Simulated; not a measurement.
# Ge2Cu4Se8Cd2, a composed functional: a self-consistent calculation at fixed positions

Program: an electronic-structure code (development build), plane waves with its own PAW datasets. The cell is a slab in vacuum. It was generated, and needn't be a real material.

## Input

Lengths are in Å, energies in eV and positions fractional. Keys for the starting density, mixing and convergence are left out.

```yaml
crystal:
  lattice:
    - [5.680304, 0.0, 0.0]
    - [2.719025, -6.545119, 0.0]
    - [0.0, 0.0, 26.4542922]
  atoms:
    - { symbol: Ge, position: [0.395548, 0.256965, 0.41752533], spin: 0.0 }
    - { symbol: Ge, position: [0.203808, 0.707105, 0.6091881], spin: 0.0 }
    - { symbol: Cu, position: [0.109973, 0.876091, 0.46232081], spin: 1.0 }
    - { symbol: Cu, position: [0.904758, 0.316601, 0.65992263], spin: 1.0 }
    - { symbol: Cu, position: [0.690419, 0.655259, 0.36973081], spin: 1.0 }
    - { symbol: Cu, position: [0.482465, 0.092165, 0.56251463], spin: 1.0 }
    - { symbol: Se, position: [0.313272, 0.949769, 0.40260718], spin: 0.0 }
    - { symbol: Se, position: [0.126384, 0.389211, 0.59514415], spin: 0.0 }
    - { symbol: Se, position: [0.567982, 0.342675, 0.34876289], spin: 0.0 }
    - { symbol: Se, position: [0.370273, 0.799485, 0.54459251], spin: 0.0 }
    - { symbol: Se, position: [0.681233, 0.157008, 0.48738505], spin: 0.0 }
    - { symbol: Se, position: [0.493313, 0.601523, 0.67869108], spin: 0.0 }
    - { symbol: Se, position: [0.012408, 0.565859, 0.43496525], spin: 0.0 }
    - { symbol: Se, position: [0.84017, 0.006954, 0.62892179], spin: 0.0 }
    - { symbol: Cd, position: [0.00371, 0.038836, 0.32130892], spin: 0.0 }
    - { symbol: Cd, position: [0.792524, 0.470388, 0.5156427], spin: 0.0 }
kpoints:
  mp_grid: { grid: [4, 3, 1], shift: [0.5, 0.0, 0.0] }
magnetization:
  spin_polarized: true
scf:
  occupations: { method: fermi_dirac, width: 0.0141 }
hamiltonian:
  pseudopotentials: { kind: paw }
  xc: { exchange: slater, correlation: pbe }
efield:
  axis: 3
  dipole_correction: true
basis:
  ecutwfc: 420
```

## Result

- Free energy: -93338.1908 eV per cell, -5833.6369 eV per atom (its zero depends on the PAW datasets)
- Energy extrapolated to zero smearing: -93338.1882 eV per cell
- Valence electrons: 272
- k-points at the start of the run: 6
- Spin: collinear

Electrons near each atom are the smooth valence density's integral over a sphere (radii in Å: Ge 1.40, Cu 1.40, Se 1.40, Cd 1.40). The spheres may overlap, only waves up to 11 Å⁻¹ are summed, and the values aren't ionic charges. The spin moments are the program's own, from other spheres that don't overlap.

| Atom | Electrons | Spin moment, μB |
|---|---|---|
| Ge 1 | 13.12 | 0.01 |
| Ge 2 | 13.23 | 0.00 |
| Cu 3 | 18.66 | 0.01 |
| Cu 4 | 18.37 | -0.12 |
| Cu 5 | 18.26 | 0.01 |
| Cu 6 | 18.49 | -0.04 |
| Se 7 | 15.19 | 0.03 |
| Se 8 | 15.03 | -0.03 |
| Se 9 | 15.03 | 0.04 |
| Se 10 | 15.18 | -0.01 |
| Se 11 | 15.03 | 0.00 |
| Se 12 | 14.86 | -0.12 |
| Se 13 | 14.99 | 0.01 |
| Se 14 | 14.93 | -0.05 |
| Cd 15 | 18.60 | 0.11 |
| Cd 16 | 18.67 | 0.00 |

Long-wave Fourier components of the smooth valence density, as its integral over the cell times exp(-iG·r), in electrons:

| h k l | d, Å | Re | Im |
|---|---|---|---|
| 0 0 1 | 26.454 | -209 | 0.52 |
| 0 0 2 | 13.227 | 72.1 | -0.51 |
| 0 0 3 | 8.818 | 35.9 | -0.38 |
| 0 0 4 | 6.614 | -55.6 | 1.65 |
| 0 1 0 | 6.545 | 2.89 | -8.24 |
| 0 1 1 | 6.354 | -3.07 | -13.7 |
| 0 1 -1 | 6.354 | -6.26 | 20.6 |
| 0 1 2 | 5.866 | 1.78 | 17.0 |
| 0 1 -2 | 5.866 | 15.3 | -5.21 |
| 0 0 5 | 5.291 | 13.8 | -2.04 |
| 0 1 3 | 5.256 | 1.01 | 1.73 |
| 0 1 -3 | 5.256 | -22.5 | -20.3 |
| 1 0 0 | 5.246 | 3.36 | 5.86 |
| 1 1 0 | 5.175 | 31.6 | -22.4 |

This state isn't known to be the ground state.
